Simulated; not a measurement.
# Si2Be, PBEsol: a self-consistent calculation at fixed positions

Program: an electronic-structure code (development build), plane waves with its own PAW datasets. The cell is a known structure type with other elements put in, at an estimated volume. It was generated, and needn't be a real material.

## Input

Lengths are in Å, energies in eV and positions fractional. Keys for the starting density, mixing and convergence are left out.

```yaml
crystal:
  lattice:
    - [3.305473, 0.0, 0.0]
    - [-1.652737, 2.862627, 0.0]
    - [0.0, 0.0, 3.568508]
  atoms:
    - { symbol: Si, position: [0.3333, 0.6667, 0.5] }
    - { symbol: Si, position: [0.6666, 0.3333, 0.5] }
    - { symbol: Be, position: [0.0, 0.0, 0.0] }
kpoints:
  mp_grid: { grid: [6, 6, 5], shift: [0.0, 0.0, 0.5] }
magnetization:
  spin_polarized: false
scf:
  occupations: { method: methfessel_paxton, width: 0.0114 }
  lower_state_search: "off"
hamiltonian:
  pseudopotentials: { kind: paw }
  xc: pbesol
basis:
  ecutwfc: 420
```

## Result

- Free energy: -1327.0704 eV per cell, -442.3568 eV per atom (its zero depends on the PAW datasets)
- Energy extrapolated to zero smearing: -1327.0704 eV per cell
- Valence electrons: 10
- k-points at the start of the run: 39
- Spin: not polarised

Electrons near each atom are the smooth valence density's integral over a sphere (radii in Å: Si 1.40, Be 1.31). The spheres may overlap, only waves up to 11 Å⁻¹ are summed, and the values aren't ionic charges.

| Atom | Electrons |
|---|---|
| Si 1 | 4.88 |
| Si 2 | 4.88 |
| Be 3 | 1.82 |

Long-wave Fourier components of the smooth valence density, as its integral over the cell times exp(-iG·r), in electrons:

| h k l | d, Å | Re | Im |
|---|---|---|---|
| 0 0 1 | 3.568 | -2.64 | 0.00 |
| 0 1 0 | 2.863 | -0.58 | 0.00 |
| 1 -1 0 | 2.863 | -0.58 | 0.00 |
| 1 0 0 | 2.863 | -0.58 | 0.00 |
| 0 1 1 | 2.233 | 0.43 | 0.00 |
| 0 1 -1 | 2.233 | 0.43 | 0.00 |
| 1 0 1 | 2.233 | 0.43 | 0.00 |
| 1 0 -1 | 2.233 | 0.43 | 0.00 |
| 1 -1 1 | 2.233 | 0.43 | 0.00 |
| 1 -1 -1 | 2.233 | 0.43 | 0.00 |
| 0 0 2 | 1.784 | -0.10 | 0.00 |
| 1 -2 0 | 1.653 | -0.56 | 0.00 |
| 1 1 0 | 1.653 | -0.56 | 0.00 |
| 2 -1 0 | 1.653 | -0.56 | 0.00 |

This state isn't known to be the ground state.
